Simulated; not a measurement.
# Bi6Cd10, a composed functional: a self-consistent calculation at fixed positions

Program: an electronic-structure code (development build), plane waves with its own PAW datasets. The cell is a known structure type with other elements put in, then strained and with its atoms displaced. It was generated, and needn't be a real material.

## Input

Lengths are in Å, energies in eV and positions fractional. Keys for the starting density, mixing and convergence are left out.

```yaml
crystal:
  lattice:
    - [0.119933, -0.076731, 5.58796]
    - [5.524565, -5.742811, 2.991086]
    - [5.328965, 5.667145, -2.750681]
  atoms:
    - { symbol: Bi, position: [0.67055, 0.498163, 0.82563] }
    - { symbol: Bi, position: [0.205376, 0.151053, 0.508105] }
    - { symbol: Bi, position: [0.319908, 0.504933, 0.167492] }
    - { symbol: Bi, position: [0.79873, 0.841565, 0.507041] }
    - { symbol: Bi, position: [0.248045, 0.993318, 0.994292] }
    - { symbol: Bi, position: [0.744126, 0.00742, 0.002442] }
    - { symbol: Cd, position: [0.241638, 0.842949, 0.307705] }
    - { symbol: Cd, position: [0.127513, 0.700453, 0.856696] }
    - { symbol: Cd, position: [0.800202, 0.145605, 0.711353] }
    - { symbol: Cd, position: [0.939796, 0.302001, 0.149434] }
    - { symbol: Cd, position: [0.273252, 0.298649, 0.860706] }
    - { symbol: Cd, position: [0.418927, 0.838526, 0.694927] }
    - { symbol: Cd, position: [0.700775, 0.703775, 0.136818] }
    - { symbol: Cd, position: [0.565616, 0.152323, 0.308707] }
    - { symbol: Cd, position: [0.764018, 0.495358, 0.490584] }
    - { symbol: Cd, position: [0.254378, 0.49952, 0.498184] }
kpoints:
  mp_grid: { grid: [4, 3, 3], shift: [0.0, 0.5, 0.5] }
magnetization:
  spin_polarized: false
scf:
  occupations: { method: fermi_dirac }
  lower_state_search: "off"
hamiltonian:
  pseudopotentials: { kind: paw }
  xc: { exchange: b88, correlation: pbe }
basis:
  ecutwfc: 420
```

## Result

- Free energy: -157371.1265 eV per cell, -9835.6954 eV per atom (its zero depends on the PAW datasets)
- Energy extrapolated to zero smearing: -157370.9984 eV per cell
- Valence electrons: 290
- k-points at the start of the run: 19
- Spin: not polarised

Electrons near each atom are the smooth valence density's integral over a sphere (radii in Å: Bi 1.40, Cd 1.40). The spheres may overlap, only waves up to 11 Å⁻¹ are summed, and the values aren't ionic charges.

| Atom | Electrons |
|---|---|
| Bi 1 | 13.03 |
| Bi 2 | 12.99 |
| Bi 3 | 13.02 |
| Bi 4 | 13.00 |
| Bi 5 | 13.20 |
| Bi 6 | 13.12 |
| Cd 7 | 18.87 |
| Cd 8 | 18.88 |
| Cd 9 | 18.89 |
| Cd 10 | 18.82 |
| Cd 11 | 18.86 |
| Cd 12 | 18.88 |
| Cd 13 | 18.85 |
| Cd 14 | 18.84 |
| Cd 15 | 18.87 |
| Cd 16 | 18.88 |

Long-wave Fourier components of the smooth valence density, as its integral over the cell times exp(-iG·r), in electrons:

| h k l | d, Å | Re | Im |
|---|---|---|---|
| 0 1 0 | 7.885 | -2.63 | 1.49 |
| 0 0 1 | 7.785 | -1.92 | 1.08 |
| 0 1 -1 | 5.665 | 8.63 | -3.22 |
| 0 1 1 | 5.423 | 7.18 | 1.97 |
| 1 1 -1 | 5.062 | 2.69 | -8.78 |
| 1 1 0 | 5.053 | 2.58 | -7.32 |
| 1 0 0 | 4.955 | -7.26 | -9.28 |
| 1 0 -1 | 4.878 | 2.00 | -4.91 |
| 0 2 0 | 3.942 | -9.21 | -0.47 |
| 0 0 2 | 3.892 | -2.30 | 4.06 |
| 1 2 -1 | 3.829 | -7.94 | 4.25 |
| 1 2 0 | 3.786 | 15.0 | 8.54 |
| 1 1 -2 | 3.729 | 4.03 | -2.63 |
| 1 1 1 | 3.719 | -4.80 | 7.51 |

This state isn't known to be the ground state.
